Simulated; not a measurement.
# CsRb2F6Mo, PBE +U: a self-consistent calculation at fixed positions

Program: an electronic-structure code (development build), plane waves with its own PAW datasets. The cell is a known structure type with other elements put in, at an estimated volume. It was generated, and needn't be a real material.

## Input

Lengths are in Å, energies in eV and positions fractional. Keys for the starting density, mixing and convergence are left out.

```yaml
crystal:
  lattice:
    - [0.0, 4.729748, 4.729748]
    - [4.729748, 0.0, 4.729748]
    - [4.729748, 4.729748, 0.0]
  atoms:
    - { symbol: Cs, position: [0.5, 0.5, 0.5] }
    - { symbol: Rb, position: [0.25, 0.25, 0.25] }
    - { symbol: Rb, position: [0.75, 0.75, 0.75] }
    - { symbol: F, position: [0.782, 0.218, 0.218] }
    - { symbol: F, position: [0.218, 0.782, 0.218] }
    - { symbol: F, position: [0.218, 0.782, 0.782] }
    - { symbol: F, position: [0.782, 0.218, 0.782] }
    - { symbol: F, position: [0.218, 0.218, 0.782] }
    - { symbol: F, position: [0.782, 0.782, 0.218] }
    - { symbol: Mo, position: [0.0, 0.0, 0.0] }
kpoints:
  mp_grid: { grid: [4, 4, 4], shift: [0.0, 0.0, 0.0] }
magnetization:
  spin_polarized: true
  magnetic_field: -3.89
scf:
  occupations: { method: fermi_dirac }
hamiltonian:
  pseudopotentials: { kind: paw }
  xc: pbe
  hubbard:
    projectors: all-electron-ortho-atomic
    sites: [{ species: Mo, l: d, u_eff: 1.22 }]
basis:
  ecutwfc: 420
```

## Result

- Free energy: -22019.7168 eV per cell, -2201.9717 eV per atom (its zero depends on the PAW datasets)
- Energy extrapolated to zero smearing: -22019.7168 eV per cell
- Valence electrons: 83
- k-points at the start of the run: 8
- Spin: collinear
- Total spin moment of the cell: about -3.0 μB

Electrons near each atom are the smooth valence density's integral over a sphere (radii in Å: Cs 1.40, Rb 1.40, F 0.96, Mo 1.40). The spheres may overlap, only waves up to 11 Å⁻¹ are summed, and the values aren't ionic charges. The spin moments are the program's own, from other spheres that don't overlap.

| Atom | Electrons | Spin moment, μB |
|---|---|---|
| Cs 1 | 6.79 | 0.00 |
| Rb 2 | 7.42 | 0.00 |
| Rb 3 | 7.42 | 0.00 |
| F 4 | 6.71 | -0.04 |
| F 5 | 6.71 | -0.04 |
| F 6 | 6.71 | -0.04 |
| F 7 | 6.71 | -0.04 |
| F 8 | 6.71 | -0.04 |
| F 9 | 6.71 | -0.04 |
| Mo 10 | 12.75 | -1.70 |

Eigenvalues of the Hubbard occupation matrices (spin up; spin down):

- Mo 10 4d: 0.12 0.12 0.12 0.22 0.22; 0.26 0.26 0.98 0.98 0.98

Long-wave Fourier components of the smooth valence density, as its integral over the cell times exp(-iG·r), in electrons:

| h k l | d, Å | Re | Im |
|---|---|---|---|
| 0 0 1 | 5.461 | 12.9 | 0.00 |
| 0 1 0 | 5.461 | 12.9 | 0.00 |
| 1 0 0 | 5.461 | 12.9 | 0.00 |
| 1 1 1 | 5.461 | 12.9 | 0.00 |
| 0 1 1 | 4.730 | 17.7 | 0.00 |
| 1 0 1 | 4.730 | 17.7 | 0.00 |
| 1 1 0 | 4.730 | 17.7 | 0.00 |
| 1 2 1 | 3.344 | 11.8 | 0.00 |
| 2 1 1 | 3.344 | 11.8 | 0.00 |
| 0 1 -1 | 3.344 | 11.8 | 0.00 |
| 1 0 -1 | 3.344 | 11.8 | 0.00 |
| 1 1 2 | 3.344 | 11.8 | 0.00 |
| 1 -1 0 | 3.344 | 11.8 | 0.00 |
| 0 1 2 | 2.852 | 2.74 | 0.00 |

This state isn't known to be the ground state.
